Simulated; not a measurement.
# DyS2, PBE: a self-consistent calculation at fixed positions

Program: an electronic-structure code (development build), plane waves with its own PAW datasets. The cell is a known structure type with other elements put in, then strained and with its atoms displaced. It was generated, and needn't be a real material.

## Input

Lengths are in Å, energies in eV and positions fractional. Keys for the starting density, mixing and convergence are left out.

```yaml
crystal:
  lattice:
    - [-0.050284, 3.194371, 3.100468]
    - [3.176392, -0.003105, 3.053289]
    - [3.130059, 3.10086, 0.043227]
  atoms:
    - { symbol: Dy, position: [0.003363, 0.012143, 0.005696] }
    - { symbol: S, position: [0.248999, 0.237726, 0.258587] }
    - { symbol: S, position: [0.758372, 0.740043, 0.758012] }
kpoints:
  mp_grid: { grid: [5, 5, 5], shift: [0.0, 0.0, 0.5] }
magnetization:
  spin_polarized: false
scf:
  occupations: { method: fermi_dirac }
  lower_state_search: "off"
hamiltonian:
  pseudopotentials: { kind: paw }
  xc: pbe
basis:
  ecutwfc: 420
```

## Result

- Free energy: -12409.8387 eV per cell, -4136.6129 eV per atom (its zero depends on the PAW datasets)
- Energy extrapolated to zero smearing: -12409.5269 eV per cell
- Valence electrons: 32
- k-points at the start of the run: 63
- Spin: not polarised

Electrons near each atom are the smooth valence density's integral over a sphere (radii in Å: Dy 1.40, S 1.32). The spheres may overlap, only waves up to 11 Å⁻¹ are summed, and the values aren't ionic charges.

| Atom | Electrons |
|---|---|
| Dy 1 | 18.04 |
| S 2 | 5.35 |
| S 3 | 5.35 |

Long-wave Fourier components of the smooth valence density, as its integral over the cell times exp(-iG·r), in electrons:

| h k l | d, Å | Re | Im |
|---|---|---|---|
| 1 0 0 | 3.683 | 14.6 | -0.31 |
| 0 1 0 | 3.608 | 14.2 | -1.09 |
| 1 1 1 | 3.607 | 13.8 | -1.89 |
| 0 0 1 | 3.540 | 14.0 | -0.50 |
| 0 1 1 | 3.177 | 7.25 | -1.59 |
| 1 0 1 | 3.147 | 7.33 | -0.31 |
| 1 1 0 | 3.054 | 7.26 | -1.52 |
| 1 -1 0 | 2.271 | 12.6 | 0.30 |
| 2 1 1 | 2.224 | 12.2 | -1.57 |
| 1 0 -1 | 2.203 | 12.1 | 0.21 |
| 1 1 2 | 2.203 | 11.9 | -1.75 |
| 1 2 1 | 2.201 | 11.8 | -1.84 |
| 0 1 -1 | 2.161 | 11.7 | -0.10 |
| 1 -1 -1 | 1.929 | 8.10 | 0.76 |

This state isn't known to be the ground state.
